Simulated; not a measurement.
# GeI4, PBE: a self-consistent calculation at fixed positions

Program: an electronic-structure code (development build), plane waves with its own PAW datasets. The cell is a known structure type with other elements put in, at an estimated volume, with no exact symmetry. It was generated, and needn't be a real material.

## Input

Lengths are in Å, energies in eV and positions fractional. Keys for the starting density, mixing and convergence are left out.

```yaml
crystal:
  lattice:
    - [5.91067534, 0.08471009, -0.0411012]
    - [0.08471009, 5.97234896, 0.00393514]
    - [-0.0411012, 0.00393514, 5.97008926]
  atoms:
    - { symbol: Ge, position: [0.029293, 0.032133, 0.034072] }
    - { symbol: I, position: [0.247795, 0.232757, 0.207161] }
    - { symbol: I, position: [0.741999, 0.728197, 0.251495] }
    - { symbol: I, position: [0.222154, 0.775427, 0.769877] }
    - { symbol: I, position: [0.737667, 0.239037, 0.679014] }
kpoints:
  mp_grid: { grid: [3, 3, 3], shift: [0.5, 0.5, 0.5] }
magnetization:
  spin_polarized: false
scf:
  occupations: { method: fermi_dirac }
  lower_state_search: "off"
hamiltonian:
  pseudopotentials: { kind: paw }
  xc: pbe
basis:
  ecutwfc: 420
```

## Result

- Free energy: -34344.9674 eV per cell, -6868.9935 eV per atom (its zero depends on the PAW datasets)
- Energy extrapolated to zero smearing: -34344.9487 eV per cell
- Valence electrons: 82
- k-points at the start of the run: 14
- Spin: not polarised

Electrons near each atom are the smooth valence density's integral over a sphere (radii in Å: Ge 1.40, I 1.40). The spheres may overlap, only waves up to 11 Å⁻¹ are summed, and the values aren't ionic charges.

| Atom | Electrons |
|---|---|
| Ge 1 | 13.37 |
| I 2 | 15.40 |
| I 3 | 14.99 |
| I 4 | 15.11 |
| I 5 | 15.02 |

Long-wave Fourier components of the smooth valence density, as its integral over the cell times exp(-iG·r), in electrons:

| h k l | d, Å | Re | Im |
|---|---|---|---|
| 0 1 0 | 5.971 | 15.1 | -2.54 |
| 0 0 1 | 5.970 | 11.3 | -3.41 |
| 1 0 0 | 5.909 | 13.0 | -1.87 |
| 1 1 0 | 4.261 | 10.4 | -6.19 |
| 1 0 -1 | 4.229 | 10.3 | -12.0 |
| 0 1 1 | 4.225 | 9.86 | 2.28 |
| 0 1 -1 | 4.218 | 11.7 | 0.56 |
| 1 0 1 | 4.171 | 12.3 | -13.2 |
| 1 -1 0 | 4.141 | 11.5 | -6.38 |
| 1 1 -1 | 3.483 | 9.06 | -46.3 |
| 1 1 1 | 3.454 | -2.87 | 36.3 |
| 1 -1 -1 | 3.420 | 14.5 | 44.1 |
| 1 -1 1 | 3.385 | 18.2 | -44.9 |
| 0 2 0 | 2.985 | -30.2 | -6.87 |

This state isn't known to be the ground state.
